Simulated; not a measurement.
# V8Co8Si8, revPBE: a self-consistent calculation at fixed positions

Program: an electronic-structure code (development build), plane waves with its own PAW datasets. The cell is disordered. It was generated, and needn't be a real material.

## Input

Lengths are in Å, energies in eV and positions fractional. Keys for the starting density, mixing and convergence are left out.

```yaml
crystal:
  lattice:
    - [6.665097, 0.666022, 0.478515]
    - [-0.423382, 6.417252, -0.648175]
    - [0.332875, 0.332747, 6.987102]
  atoms:
    - { symbol: V, position: [0.246631, 0.58333, 0.514097] }
    - { symbol: V, position: [0.538285, 0.824805, 0.579862] }
    - { symbol: V, position: [0.277034, 0.494262, 0.14984] }
    - { symbol: V, position: [0.670766, 0.783181, 0.035191] }
    - { symbol: V, position: [0.785343, 0.104657, 0.662753] }
    - { symbol: V, position: [0.620737, 0.121216, 0.346803] }
    - { symbol: V, position: [0.106284, 0.169115, 0.038938] }
    - { symbol: V, position: [0.0528, 0.261616, 0.404634] }
    - { symbol: Co, position: [0.047974, 0.735372, 0.945915] }
    - { symbol: Co, position: [0.755289, 0.144242, 0.013648] }
    - { symbol: Co, position: [0.257832, 0.335322, 0.754741] }
    - { symbol: Co, position: [0.591173, 0.4238, 0.723241] }
    - { symbol: Co, position: [0.386637, 0.675789, 0.871089] }
    - { symbol: Co, position: [0.913876, 0.501424, 0.156219] }
    - { symbol: Co, position: [0.836737, 0.702158, 0.710386] }
    - { symbol: Co, position: [0.903787, 0.399883, 0.842221] }
    - { symbol: Si, position: [0.310672, 0.088322, 0.524063] }
    - { symbol: Si, position: [0.462808, 0.177411, 0.918256] }
    - { symbol: Si, position: [0.748783, 0.443414, 0.436175] }
    - { symbol: Si, position: [0.294337, 0.857253, 0.292501] }
    - { symbol: Si, position: [0.251156, 0.952716, 0.785539] }
    - { symbol: Si, position: [0.544013, 0.608999, 0.302116] }
    - { symbol: Si, position: [0.876872, 0.736065, 0.397667] }
    - { symbol: Si, position: [0.066886, 0.895252, 0.568828] }
kpoints:
  mp_grid: { grid: [3, 3, 3], shift: [0.0, 0.5, 0.5] }
magnetization:
  spin_polarized: false
scf:
  occupations: { method: fermi_dirac, width: 0.014 }
  lower_state_search: "off"
hamiltonian:
  pseudopotentials: { kind: paw }
  xc: revpbe
basis:
  ecutwfc: 420
```

## Result

- Free energy: -69452.1731 eV per cell, -2893.8405 eV per atom (its zero depends on the PAW datasets)
- Energy extrapolated to zero smearing: -69452.1641 eV per cell
- Valence electrons: 272
- k-points at the start of the run: 14
- Spin: not polarised

Electrons near each atom are the smooth valence density's integral over a sphere (radii in Å: V 1.40, Co 1.39, Si 1.40). The spheres may overlap, only waves up to 11 Å⁻¹ are summed, and the values aren't ionic charges.

| Atom | Electrons |
|---|---|
| V 1 | 12.67 |
| V 2 | 12.93 |
| V 3 | 12.54 |
| V 4 | 12.34 |
| V 5 | 12.60 |
| V 6 | 12.37 |
| V 7 | 12.58 |
| V 8 | 12.51 |
| Co 9 | 17.03 |
| Co 10 | 17.15 |
| Co 11 | 17.39 |
| Co 12 | 17.34 |
| Co 13 | 17.32 |
| Co 14 | 17.41 |
| Co 15 | 17.47 |
| Co 16 | 17.13 |
| Si 17 | 4.87 |
| Si 18 | 4.08 |
| Si 19 | 4.70 |
| Si 20 | 3.96 |
| Si 21 | 4.89 |
| Si 22 | 4.47 |
| Si 23 | 4.32 |
| Si 24 | 4.95 |

Long-wave Fourier components of the smooth valence density, as the integral over the cell of the density times exp(-iG·r), in electrons:

| h k l | d, Å | Re | Im |
|---|---|---|---|
| 0 0 1 | 6.937 | 28.7 | 45.5 |
| 1 0 0 | 6.661 | 17.1 | 17.7 |
| 0 1 0 | 6.450 | -40.1 | -2.56 |
| 1 0 1 | 5.135 | 16.9 | -4.83 |
| 0 1 -1 | 4.871 | -0.99 | 17.2 |
| 1 1 0 | 4.713 | -8.39 | 6.36 |
| 0 1 1 | 4.589 | -20.5 | -9.97 |
| 1 -1 0 | 4.558 | -17.0 | 33.1 |
| 1 0 -1 | 4.531 | 27.9 | 14.8 |
| 1 -1 1 | 4.054 | 1.58 | 16.5 |
| 1 1 1 | 3.982 | 2.55 | 10.7 |
| 1 1 -1 | 3.820 | 4.87 | -11.9 |
| 1 -1 -1 | 3.604 | -16.6 | -20.8 |
| 0 0 2 | 3.469 | -0.97 | -3.20 |

This state isn't known to be the ground state. Spin polarisation was switched off, and a magnetic state may lie much lower.
